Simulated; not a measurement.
# Rb2PtBr6, r2SCAN with spin-orbit coupling: a self-consistent calculation at fixed positions

Program: an electronic-structure code (development build), plane waves with its own PAW datasets. The cell is a known structure type with other elements put in, then strained and with its atoms displaced. It was generated, and needn't be a real material.

## Input

Lengths are in Å, energies in eV and positions fractional. Keys for the starting density, mixing and convergence are left out.

```yaml
crystal:
  lattice:
    - [0.036149, 5.10942, 5.105159]
    - [5.100156, 0.04288, 5.098428]
    - [5.133967, 5.1365, 0.009069]
  atoms:
    - { symbol: Rb, position: [0.250701, 0.279801, 0.288837] }
    - { symbol: Rb, position: [0.738817, 0.761319, 0.720153] }
    - { symbol: Pt, position: [0.037912, 0.970789, 0.059405] }
    - { symbol: Br, position: [0.779543, 0.267412, 0.235165] }
    - { symbol: Br, position: [0.240028, 0.691815, 0.295126] }
    - { symbol: Br, position: [0.224242, 0.803492, 0.731227] }
    - { symbol: Br, position: [0.715535, 0.243979, 0.760425] }
    - { symbol: Br, position: [0.244488, 0.29797, 0.731014] }
    - { symbol: Br, position: [0.758985, 0.730982, 0.244308] }
kpoints:
  mp_grid: { grid: [3, 3, 3], shift: [0.5, 0.0, 0.0] }
magnetization:
  noncollinear: true
  spin_orbit: true
scf:
  occupations: { method: fermi_dirac }
hamiltonian:
  pseudopotentials: { kind: paw_fr }
  xc: r2scan
basis:
  ecutwfc: 500
```

## Result

- Free energy: -35804.0462 eV per cell, -3978.2274 eV per atom (its zero depends on the PAW datasets)
- Energy extrapolated to zero smearing: -35803.9911 eV per cell
- Valence electrons: 78
- k-points at the start of the run: 14
- Spin: spinor wavefunctions, with every site's spin moment under 0.01 μB

Electrons near each atom are the smooth valence density's integral over a sphere (radii in Å: Rb 1.40, Pt 1.40, Br 1.40). The spheres may overlap, only waves up to 11 Å⁻¹ are summed, and the values aren't ionic charges.

| Atom | Electrons |
|---|---|
| Rb 1 | 7.49 |
| Rb 2 | 7.46 |
| Pt 3 | 16.84 |
| Br 4 | 6.12 |
| Br 5 | 6.30 |
| Br 6 | 6.05 |
| Br 7 | 5.99 |
| Br 8 | 6.02 |
| Br 9 | 6.01 |

Long-wave Fourier components of the smooth valence density, as its integral over the cell times exp(-iG·r), in electrons:

| h k l | d, Å | Re | Im |
|---|---|---|---|
| 1 1 1 | 5.922 | 16.0 | -6.65 |
| 0 0 1 | 5.908 | 9.62 | -5.23 |
| 1 0 0 | 5.866 | 16.1 | -3.72 |
| 0 1 0 | 5.856 | 11.5 | 2.39 |
| 1 0 1 | 5.101 | 9.56 | -6.60 |
| 0 1 1 | 5.099 | 12.3 | 0.53 |
| 1 1 0 | 5.097 | 11.3 | 2.56 |
| 1 1 2 | 3.631 | 9.61 | -9.74 |
| 2 1 1 | 3.611 | 11.6 | -11.7 |
| 1 2 1 | 3.606 | 13.8 | 0.70 |
| 1 0 -1 | 3.604 | 14.4 | 6.18 |
| 0 1 -1 | 3.600 | 13.4 | 1.75 |
| 1 -1 0 | 3.582 | 14.0 | -3.93 |
| 2 1 2 | 3.090 | 0.51 | -8.76 |

This state isn't known to be the ground state.
